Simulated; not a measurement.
# RbF6BiCs2O, PBE: a self-consistent calculation at fixed positions

Program: an electronic-structure code (development build), plane waves with its own PAW datasets. The cell is a crystal's, with a point defect. It was generated, and needn't be a real material.

## Input

Lengths are in Å, energies in eV and positions fractional. Keys for the starting density, mixing and convergence are left out.

```yaml
crystal:
  lattice:
    - [-0.000574, 5.014203, 5.059075]
    - [5.025902, -0.005319, 5.06382]
    - [5.005106, 4.998152, 0.015477]
  atoms:
    - { symbol: Rb, position: [0.505305, 0.49604, 0.51176] }
    - { symbol: F, position: [0.766792, 0.223278, 0.237356] }
    - { symbol: F, position: [0.222971, 0.785185, 0.222416] }
    - { symbol: F, position: [0.234091, 0.775278, 0.763828] }
    - { symbol: F, position: [0.759526, 0.22598, 0.790276] }
    - { symbol: F, position: [0.223909, 0.233478, 0.77581] }
    - { symbol: F, position: [0.767558, 0.782465, 0.224191] }
    - { symbol: Bi, position: [0.99435, 0.004733, 0.004095] }
    - { symbol: Cs, position: [0.275991, 0.217811, 0.254791] }
    - { symbol: Cs, position: [0.74658, 0.767009, 0.750424] }
    - { symbol: O, position: [0.080492, 0.892062, 0.293675] }
kpoints:
  mp_grid: { grid: [3, 3, 3], shift: [0.5, 0.0, 0.5] }
magnetization:
  spin_polarized: false
scf:
  occupations: { method: gaussian, width: 0.027 }
  lower_state_search: "off"
hamiltonian:
  pseudopotentials: { kind: paw }
  xc: pbe
total_charge: 1
basis:
  ecutwfc: 420
```

## Result

- Free energy: -32420.8668 eV per cell, -2947.3515 eV per atom (its zero depends on the PAW datasets)
- Energy extrapolated to zero smearing: -32420.8602 eV per cell
- Valence electrons: 89
- k-points at the start of the run: 14
- Spin: not polarised

Electrons near each atom are the smooth valence density's integral over a sphere (radii in Å: Rb 1.40, F 0.96, Bi 1.40, Cs 1.40, O 0.95). The spheres may overlap, only waves up to 11 Å⁻¹ are summed, and the values aren't ionic charges.

| Atom | Electrons |
|---|---|
| Rb 1 | 7.47 |
| F 2 | 6.66 |
| F 3 | 8.11 |
| F 4 | 6.62 |
| F 5 | 6.64 |
| F 6 | 6.63 |
| F 7 | 6.64 |
| Bi 8 | 12.69 |
| Cs 9 | 6.65 |
| Cs 10 | 6.66 |
| O 11 | 7.47 |

Long-wave Fourier components of the smooth valence density, as its integral over the cell times exp(-iG·r), in electrons:

| h k l | d, Å | Re | Im |
|---|---|---|---|
| 0 1 0 | 5.815 | 17.9 | 2.42 |
| 1 0 0 | 5.808 | 13.3 | -1.35 |
| 1 1 1 | 5.807 | 9.27 | -4.82 |
| 0 0 1 | 5.783 | 9.33 | -4.79 |
| 1 1 0 | 5.054 | 24.7 | 1.78 |
| 0 1 1 | 5.016 | 21.2 | -7.84 |
| 1 0 1 | 5.009 | 16.8 | -3.21 |
| 1 2 1 | 3.567 | 13.3 | -4.48 |
| 2 1 1 | 3.561 | 8.62 | -5.66 |
| 0 1 -1 | 3.554 | 8.02 | 4.24 |
| 1 0 -1 | 3.553 | 11.3 | 5.72 |
| 1 -1 0 | 3.552 | 13.1 | -4.89 |
| 1 1 2 | 3.537 | 7.02 | 0.69 |
| 2 2 1 | 3.047 | 3.15 | -3.68 |

This state isn't known to be the ground state.
